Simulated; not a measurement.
# H2Bi2, a composed functional: a self-consistent calculation at fixed positions

Program: an electronic-structure code (development build), plane waves with its own PAW datasets. The cell is a known structure type with other elements put in, at an estimated volume. It was generated, and needn't be a real material.

## Input

Lengths are in Å, energies in eV and positions fractional. Keys for the starting density, mixing and convergence are left out.

```yaml
crystal:
  lattice:
    - [9.002646, 0.0, 0.0]
    - [0.0, 6.121158, 0.0]
    - [0.0, 0.0, 5.220493]
  atoms:
    - { symbol: H, position: [0.0, 0.5, 0.683] }
    - { symbol: H, position: [0.5, 0.0, 0.317] }
    - { symbol: Bi, position: [0.0, 0.0, 0.068] }
    - { symbol: Bi, position: [0.5, 0.5, 0.932] }
kpoints:
  mp_grid: { grid: [2, 3, 4], shift: [0.0, 0.0, 0.5] }
magnetization:
  spin_polarized: false
scf:
  occupations: { method: cold, width: 0.0123 }
  lower_state_search: "off"
hamiltonian:
  pseudopotentials: { kind: paw }
  xc: { exchange: pbe, correlation: lyp }
basis:
  ecutwfc: 420
```

## Result

- Free energy: -24783.8887 eV per cell, -6195.9722 eV per atom (its zero depends on the PAW datasets)
- Energy extrapolated to zero smearing: -24783.8882 eV per cell
- Valence electrons: 32
- k-points at the start of the run: 8
- Spin: not polarised

Electrons near each atom are the smooth valence density's integral over a sphere (radii in Å: H 0.66, Bi 1.40). The spheres may overlap, only waves up to 11 Å⁻¹ are summed, and the values aren't ionic charges.

| Atom | Electrons |
|---|---|
| H 1 | 0.46 |
| H 2 | 0.46 |
| Bi 3 | 12.52 |
| Bi 4 | 12.52 |

Long-wave Fourier components of the smooth valence density, as its integral over the cell times exp(-iG·r), in electrons:

| h k l | d, Å | Re | Im |
|---|---|---|---|
| 0 0 1 | 5.221 | 20.4 | 0.00 |
| 1 1 0 | 5.062 | 20.9 | 0.00 |
| 1 -1 0 | 5.062 | 20.9 | 0.00 |
| 1 0 1 | 4.516 | 0.00 | -7.21 |
| 1 0 -1 | 4.516 | 0.00 | 7.21 |
| 2 0 0 | 4.501 | 23.1 | 0.00 |
| 0 1 1 | 3.972 | 0.00 | -9.77 |
| 0 1 -1 | 3.972 | 0.00 | 9.77 |
| 1 1 1 | 3.634 | 17.5 | 0.00 |
| 1 1 -1 | 3.634 | 17.5 | 0.00 |
| 1 -1 1 | 3.634 | 17.5 | 0.00 |
| 1 -1 -1 | 3.634 | 17.5 | 0.00 |
| 2 0 1 | 3.409 | 15.5 | 0.00 |
| 2 0 -1 | 3.409 | 15.5 | 0.00 |

This state isn't known to be the ground state.
